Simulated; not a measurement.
# V8Sn8Rh16, PBE: a self-consistent calculation at fixed positions

Program: an electronic-structure code (development build), plane waves with its own PAW datasets. The cell is a crystal's, with a point defect. It was generated, and needn't be a real material.

## Input

Lengths are in Å, energies in eV and positions fractional. Keys for the starting density, mixing and convergence are left out.

```yaml
crystal:
  lattice:
    - [-6.229184, 0.066791, 0.088142]
    - [-3.313596, 6.262852, 9.043321]
    - [3.091873, 6.318674, -3.125563]
  atoms:
    - { symbol: V, position: [0.346288, 0.37252, 0.121796] }
    - { symbol: V, position: [0.21839, 0.746264, 0.23902] }
    - { symbol: V, position: [0.91001, 0.858251, 0.624853] }
    - { symbol: V, position: [0.518312, 0.988633, 0.023849] }
    - { symbol: V, position: [0.118931, 0.113963, 0.379502] }
    - { symbol: V, position: [0.758023, 0.242319, 0.744296] }
    - { symbol: V, position: [0.001286, 0.500382, 0.50204] }
    - { symbol: V, position: [0.648544, 0.619459, 0.88101] }
    - { symbol: Sn, position: [0.681865, 0.188889, 0.060653] }
    - { symbol: Rh, position: [0.186273, 0.683313, 0.560624] }
    - { symbol: Rh, position: [0.450058, 0.940214, 0.296532] }
    - { symbol: Rh, position: [0.31306, 0.310382, 0.437481] }
    - { symbol: Rh, position: [0.941645, 0.430237, 0.82772] }
    - { symbol: Rh, position: [0.577304, 0.564505, 0.197223] }
    - { symbol: Rh, position: [0.825342, 0.819725, 0.937582] }
    - { symbol: Rh, position: [0.052271, 0.062187, 0.680287] }
    - { symbol: Rh, position: [0.054531, 0.567967, 0.19585] }
    - { symbol: Rh, position: [0.957216, 0.93107, 0.316488] }
    - { symbol: Rh, position: [0.586011, 0.061885, 0.674787] }
    - { symbol: Rh, position: [0.168082, 0.185536, 0.039638] }
    - { symbol: Rh, position: [0.839003, 0.311792, 0.431651] }
    - { symbol: Rh, position: [0.450545, 0.441131, 0.814038] }
    - { symbol: Rh, position: [0.667648, 0.69119, 0.564814] }
    - { symbol: Rh, position: [0.286961, 0.81036, 0.934656] }
    - { symbol: Sn, position: [0.995146, 0.012357, 0.990252] }
    - { symbol: Sn, position: [0.512938, 0.496968, 0.500112] }
    - { symbol: Sn, position: [0.74428, 0.759429, 0.264164] }
    - { symbol: Rh, position: [0.592828, 0.119347, 0.376708] }
    - { symbol: Sn, position: [0.247468, 0.247505, 0.738975] }
    - { symbol: Sn, position: [0.882033, 0.373506, 0.129762] }
    - { symbol: Sn, position: [0.114658, 0.628387, 0.884988] }
    - { symbol: Sn, position: [0.395995, 0.870596, 0.647741] }
kpoints:
  mp_grid: { grid: [4, 2, 3], shift: [0.0, 0.0, 0.0] }
magnetization:
  spin_polarized: false
scf:
  occupations: { method: fermi_dirac, width: 0.1291 }
  lower_state_search: "off"
hamiltonian:
  pseudopotentials: { kind: paw }
  xc: pbe
basis:
  ecutwfc: 420
```

## Result

- Free energy: -173942.7581 eV per cell, -5435.7112 eV per atom (its zero depends on the PAW datasets)
- Energy extrapolated to zero smearing: -173941.5369 eV per cell
- Valence electrons: 488
- k-points at the start of the run: 14
- Spin: not polarised

Electrons near each atom are the smooth valence density's integral over a sphere (radii in Å: V 1.40, Sn 1.40, Rh 1.40). The spheres may overlap, only waves up to 11 Å⁻¹ are summed, and the values aren't ionic charges.

| Atom | Electrons |
|---|---|
| V 1 | 12.24 |
| V 2 | 12.37 |
| V 3 | 12.38 |
| V 4 | 12.36 |
| V 5 | 12.27 |
| V 6 | 12.39 |
| V 7 | 12.25 |
| V 8 | 12.26 |
| Sn 9 | 12.71 |
| Rh 10 | 16.53 |
| Rh 11 | 16.60 |
| Rh 12 | 16.49 |
| Rh 13 | 16.55 |
| Rh 14 | 16.44 |
| Rh 15 | 16.59 |
| Rh 16 | 16.48 |
| Rh 17 | 16.54 |
| Rh 18 | 16.50 |
| Rh 19 | 16.53 |
| Rh 20 | 16.60 |
| Rh 21 | 16.50 |
| Rh 22 | 16.42 |
| Rh 23 | 16.52 |
| Rh 24 | 16.52 |
| Sn 25 | 12.78 |
| Sn 26 | 12.60 |
| Sn 27 | 12.73 |
| Rh 28 | 16.47 |
| Sn 29 | 12.64 |
| Sn 30 | 12.73 |
| Sn 31 | 12.64 |
| Sn 32 | 12.62 |

Long-wave Fourier components of the smooth valence density, as its integral over the cell times exp(-iG·r), in electrons:

| h k l | d, Å | Re | Im |
|---|---|---|---|
| 0 1 0 | 10.811 | 3.24 | 2.60 |
| 0 0 1 | 6.977 | -5.01 | -1.78 |
| 0 1 1 | 6.319 | -0.74 | 3.62 |
| 1 1 0 | 5.634 | -3.84 | 1.56 |
| 1 0 -1 | 5.538 | 9.45 | -6.17 |
| 0 1 -1 | 5.491 | -3.99 | 4.79 |
| 1 1 -1 | 5.456 | -2.01 | -15.9 |
| 0 2 0 | 5.405 | 0.02 | -1.26 |
| 1 0 0 | 5.377 | 11.4 | 1.66 |
| 1 2 0 | 4.686 | -6.55 | 11.9 |
| 0 2 1 | 4.630 | 2.56 | 1.86 |
| 1 -1 -1 | 4.529 | 4.27 | -6.02 |
| 1 2 -1 | 4.399 | -6.72 | -8.01 |
| 1 -1 0 | 4.273 | -0.14 | -0.09 |

This state isn't known to be the ground state.
